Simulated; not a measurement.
# Y3Ag3Mg3, PBE: a self-consistent calculation at fixed positions

Program: an electronic-structure code (development build), plane waves with its own PAW datasets. The cell matches entry 1509459 of the Crystallography Open Database, at 0.994 times its volume per atom.

## Input

Lengths are in Å, energies in eV and positions fractional. Keys for the starting density, mixing and convergence are left out.

```yaml
crystal:
  lattice:
    - [3.823389, 6.622303, 0.0]
    - [-3.823389, 6.622303, 0.0]
    - [0.0, 0.0, 4.130318]
  atoms:
    - { symbol: "Y", position: [0.595, 0.405, 0.5] }
    - { symbol: "Y", position: [0.405, 0.0, 0.5] }
    - { symbol: "Y", position: [0.0, 0.595, 0.5] }
    - { symbol: Ag, position: [0.3333, 0.3334, 0.0] }
    - { symbol: Ag, position: [0.6667, 0.6666, 0.0] }
    - { symbol: Ag, position: [0.0, 0.0, 0.5] }
    - { symbol: Mg, position: [0.25, 0.75, 0.0] }
    - { symbol: Mg, position: [0.75, 0.0, 0.0] }
    - { symbol: Mg, position: [0.0, 0.25, 0.0] }
kpoints:
  mp_grid: { grid: [3, 3, 4], shift: [0.0, 0.0, 0.5] }
magnetization:
  spin_polarized: false
scf:
  occupations: { method: fermi_dirac }
  lower_state_search: "off"
hamiltonian:
  pseudopotentials: { kind: paw }
  xc: pbe
basis:
  ecutwfc: 420
```

## Result

- Free energy: -40091.8284 eV per cell, -4454.6476 eV per atom (its zero depends on the PAW datasets)
- Energy extrapolated to zero smearing: -40091.6931 eV per cell
- Valence electrons: 120
- k-points at the start of the run: 8
- Spin: not polarised

Electrons near each atom are the smooth valence density's integral over a sphere (radii in Å: Y 1.40, Ag 1.40, Mg 1.40). The spheres may overlap, only waves up to 11 Å⁻¹ are summed, and the values aren't ionic charges.

| Atom | Electrons |
|---|---|
| Y 1 | 8.78 |
| Y 2 | 8.78 |
| Y 3 | 8.78 |
| Ag 4 | 18.16 |
| Ag 5 | 18.16 |
| Ag 6 | 18.21 |
| Mg 7 | 9.00 |
| Mg 8 | 9.00 |
| Mg 9 | 9.00 |

Long-wave Fourier components of the smooth valence density, as its integral over the cell times exp(-iG·r), in electrons:

| h k l | d, Å | Re | Im |
|---|---|---|---|
| 0 1 0 | 6.622 | 3.11 | 0.00 |
| 1 0 0 | 6.622 | 3.13 | 0.00 |
| 1 1 0 | 6.622 | 3.13 | 0.00 |
| 0 0 1 | 4.130 | 18.3 | 0.00 |
| 1 2 0 | 3.823 | 27.5 | 2.14 |
| 1 -1 0 | 3.823 | 27.5 | 2.14 |
| 2 1 0 | 3.823 | 27.5 | -2.14 |
| 0 1 1 | 3.505 | -16.4 | 0.00 |
| 0 1 -1 | 3.505 | -16.4 | 0.00 |
| 1 0 1 | 3.505 | -16.4 | 0.00 |
| 1 0 -1 | 3.505 | -16.4 | 0.00 |
| 1 1 1 | 3.505 | -16.4 | 0.00 |
| 1 1 -1 | 3.505 | -16.4 | 0.00 |
| 0 2 0 | 3.311 | 2.60 | 0.00 |

This state isn't known to be the ground state.
